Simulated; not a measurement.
# Hg3Sr3O6NaS, r2SCAN: a self-consistent calculation at fixed positions

Program: an electronic-structure code (development build), plane waves with its own PAW datasets. The cell is a stack of two films. It was generated, and needn't be a real material.

## Input

Lengths are in Å, energies in eV and positions fractional. Keys for the starting density, mixing and convergence are left out.

```yaml
crystal:
  lattice:
    - [3.938341, 0.006905, 0.014246]
    - [-1.96319, 3.406104, 0.007525]
    - [0.081749, 0.09706, 22.501565]
  atoms:
    - { symbol: Hg, position: [0.721531, 0.003488, 0.228775] }
    - { symbol: Hg, position: [0.283375, 0.432806, 0.776873] }
    - { symbol: Hg, position: [0.948075, 0.697605, 0.50173] }
    - { symbol: Sr, position: [0.702466, 0.058387, 0.647553] }
    - { symbol: Sr, position: [0.304003, 0.42955, 0.363815] }
    - { symbol: Sr, position: [0.908972, 0.674774, 0.093085] }
    - { symbol: O, position: [0.940135, 0.682895, 0.583922] }
    - { symbol: O, position: [0.651955, 0.060627, 0.317497] }
    - { symbol: O, position: [0.343646, 0.461163, 0.038648] }
    - { symbol: O, position: [0.99663, 0.691305, 0.419711] }
    - { symbol: O, position: [0.317896, 0.466108, 0.685711] }
    - { symbol: O, position: [0.657781, 0.068364, 0.143513] }
    - { symbol: Na, position: [0.528767, 0.910483, 0.946307] }
    - { symbol: S, position: [0.882482, 0.511445, 0.876971] }
kpoints:
  mp_grid: { grid: [5, 5, 1], shift: [0.5, 0.5, 0.5] }
magnetization:
  spin_polarized: false
scf:
  occupations: { method: fermi_dirac }
  lower_state_search: "off"
hamiltonian:
  pseudopotentials: { kind: paw }
  xc: r2scan
basis:
  ecutwfc: 500
```

## Result

- Free energy: -57958.7423 eV per cell, -4139.9102 eV per atom (its zero depends on the PAW datasets)
- Energy extrapolated to zero smearing: -57958.6116 eV per cell
- Valence electrons: 141
- k-points at the start of the run: 13
- Spin: not polarised

Electrons near each atom are the smooth valence density's integral over a sphere (radii in Å: Hg 1.40, Sr 1.40, O 0.95, Na 1.40, S 1.32). The spheres may overlap, only waves up to 11 Å⁻¹ are summed, and the values aren't ionic charges.

| Atom | Electrons |
|---|---|
| Hg 1 | 18.77 |
| Hg 2 | 18.48 |
| Hg 3 | 19.21 |
| Sr 4 | 8.17 |
| Sr 5 | 8.12 |
| Sr 6 | 8.13 |
| O 7 | 5.72 |
| O 8 | 5.64 |
| O 9 | 5.50 |
| O 10 | 5.75 |
| O 11 | 5.67 |
| O 12 | 5.65 |
| Na 13 | 8.27 |
| S 14 | 5.07 |

Long-wave Fourier components of the smooth valence density, as its integral over the cell times exp(-iG·r), in electrons:

| h k l | d, Å | Re | Im |
|---|---|---|---|
| 0 0 1 | 22.500 | -11.0 | -3.75 |
| 0 0 2 | 11.250 | -8.74 | -4.77 |
| 0 0 3 | 7.500 | -10.0 | -4.25 |
| 0 0 4 | 5.625 | 14.7 | -0.27 |
| 0 0 5 | 4.500 | -0.95 | 1.66 |
| 0 0 6 | 3.750 | -3.55 | 3.49 |
| 1 0 0 | 3.415 | 3.49 | 12.2 |
| 0 1 0 | 3.409 | -7.16 | 14.5 |
| 1 -1 0 | 3.405 | -4.59 | 18.9 |
| 1 0 1 | 3.382 | 4.12 | -2.42 |
| 0 1 1 | 3.375 | 10.5 | -40.7 |
| 1 0 -1 | 3.372 | -50.4 | -2.57 |
| 1 -1 1 | 3.368 | -1.26 | 32.1 |
| 0 1 -1 | 3.367 | 3.49 | 15.4 |

This state isn't known to be the ground state.
